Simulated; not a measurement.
# IrBa2H, a composed functional: a self-consistent calculation at fixed positions

Program: an electronic-structure code (development build), plane waves with its own PAW datasets. The cell is a known structure type with other elements put in, then strained and with its atoms displaced. It was generated, and needn't be a real material.

## Input

Lengths are in Å, energies in eV and positions fractional. Keys for the starting density, mixing and convergence are left out.

```yaml
crystal:
  lattice:
    - [4.117442, -0.005459, -0.014844]
    - [-2.063449, 3.574658, 0.004303]
    - [-0.022035, -2.387393, 6.987715]
  atoms:
    - { symbol: Ir, position: [0.496066, 0.968446, 0.489236] }
    - { symbol: Ba, position: [0.205707, 0.40982, 0.726606] }
    - { symbol: Ba, position: [0.751907, 0.55002, 0.324639] }
    - { symbol: H, position: [0.932653, 0.992947, 0.010297] }
kpoints:
  mp_grid: { grid: [3, 3, 2], shift: [0, 0, 0] }
magnetization:
  spin_polarized: false
scf:
  occupations: { method: methfessel_paxton, width: 0.1961 }
hamiltonian:
  pseudopotentials: { kind: paw }
  xc:
    exchange: pbe
    correlation: pbe
    exx: { coeff: 0.102, omega: 0.291 }
basis:
  ecutwfc: 420
```

## Result

The hybrid ran on the mesh above. Its free energy and density were then corrected to a 5×5×3 mesh, by adding the change that a PBE run showed between the two meshes.

- Free energy: -23853.6544 eV per cell, -5963.4136 eV per atom (its zero depends on the PAW datasets)
- Valence electrons: 38
- k-points at the start of the run: 10
- Spin: not polarised

Electrons near each atom are the smooth valence density's integral over a sphere (radii in Å: Ir 1.40, Ba 1.40, H 0.66). The spheres may overlap, only waves up to 11 Å⁻¹ are summed, and the values aren't ionic charges.

| Atom | Electrons |
|---|---|
| Ir 1 | 16.50 |
| Ba 2 | 7.56 |
| Ba 3 | 7.77 |
| H 4 | 0.58 |

Long-wave Fourier components of the smooth valence density, as its integral over the cell times exp(-iG·r), in electrons:

| h k l | d, Å | Re | Im |
|---|---|---|---|
| 0 0 1 | 6.986 | -19.2 | -0.36 |
| 1 -1 0 | 3.524 | -8.05 | 2.40 |
| 0 1 -1 | 3.522 | -11.8 | -1.73 |
| 1 0 0 | 3.509 | -9.52 | 0.25 |
| 0 0 2 | 3.493 | 5.53 | 3.69 |
| 1 0 -1 | 3.381 | 4.11 | -2.44 |
| 0 1 0 | 3.379 | 4.38 | 1.28 |
| 1 -1 1 | 3.375 | 3.73 | 0.37 |
| 1 -1 -1 | 2.958 | 15.9 | -1.10 |
| 0 1 -2 | 2.954 | 16.8 | 3.66 |
| 1 0 1 | 2.937 | 16.6 | 1.01 |
| 1 0 -2 | 2.724 | -6.14 | 2.45 |
| 0 1 1 | 2.716 | -4.23 | -2.51 |
| 1 -1 2 | 2.711 | -6.69 | 0.01 |

This state isn't known to be the ground state.
